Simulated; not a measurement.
# Te6CdPd, PBE: a self-consistent calculation at fixed positions

Program: an electronic-structure code (development build), plane waves with its own PAW datasets. The cell is a known structure type with other elements put in, at an estimated volume. It was generated, and needn't be a real material.

## Input

Lengths are in Å, energies in eV and positions fractional. Keys for the starting density, mixing and convergence are left out.

```yaml
crystal:
  lattice:
    - [6.746182, 0.0, 0.0]
    - [-3.373091, 5.842366, 0.0]
    - [-3.373091, 1.947455, 6.369923]
  atoms:
    - { symbol: Te, position: [0.25, 0.083, 0.751] }
    - { symbol: Te, position: [0.917, 0.416, 0.751] }
    - { symbol: Te, position: [0.584, 0.75, 0.751] }
    - { symbol: Te, position: [0.75, 0.917, 0.249] }
    - { symbol: Te, position: [0.083, 0.584, 0.249] }
    - { symbol: Te, position: [0.416, 0.25, 0.249] }
    - { symbol: Cd, position: [0.5, 0.5, 0.5] }
    - { symbol: Pd, position: [0.0, 0.0, 0.0] }
kpoints:
  mp_grid: { grid: [3, 3, 3], shift: [0.0, 0.0, 0.0] }
magnetization:
  spin_polarized: false
scf:
  occupations: { method: fermi_dirac, width: 0.0311 }
  lower_state_search: "off"
hamiltonian:
  pseudopotentials: { kind: paw }
  xc: pbe
basis:
  ecutwfc: 420
```

## Result

- Free energy: -57105.1681 eV per cell, -7138.1460 eV per atom (its zero depends on the PAW datasets)
- Energy extrapolated to zero smearing: -57105.1568 eV per cell
- Valence electrons: 134
- k-points at the start of the run: 6
- Spin: not polarised

Electrons near each atom are the smooth valence density's integral over a sphere (radii in Å: Te 1.40, Cd 1.40, Pd 1.40). The spheres may overlap, only waves up to 11 Å⁻¹ are summed, and the values aren't ionic charges.

| Atom | Electrons |
|---|---|
| Te 1 | 13.94 |
| Te 2 | 13.94 |
| Te 3 | 13.94 |
| Te 4 | 13.94 |
| Te 5 | 13.94 |
| Te 6 | 13.94 |
| Cd 7 | 18.98 |
| Pd 8 | 17.28 |

Long-wave Fourier components of the smooth valence density, as its integral over the cell times exp(-iG·r), in electrons:

| h k l | d, Å | Re | Im |
|---|---|---|---|
| 0 0 1 | 6.370 | -1.32 | 0.00 |
| 0 1 0 | 5.587 | -1.75 | 0.00 |
| 1 0 0 | 5.587 | -1.75 | 0.00 |
| 1 -1 -1 | 5.587 | -1.75 | 0.00 |
| 0 1 1 | 4.984 | 32.1 | 0.00 |
| 1 0 -1 | 4.984 | 32.1 | 0.00 |
| 1 -1 0 | 4.984 | 32.1 | 0.00 |
| 0 1 -1 | 3.698 | 28.4 | 0.00 |
| 1 0 1 | 3.698 | 28.4 | 0.00 |
| 1 -1 -2 | 3.698 | 28.4 | 0.00 |
| 1 1 0 | 3.373 | -3.66 | 0.00 |
| 1 -2 -1 | 3.373 | -3.66 | 0.00 |
| 2 -1 -1 | 3.373 | -3.66 | 0.00 |
| 1 0 -2 | 3.198 | -1.87 | 0.00 |

This state isn't known to be the ground state.
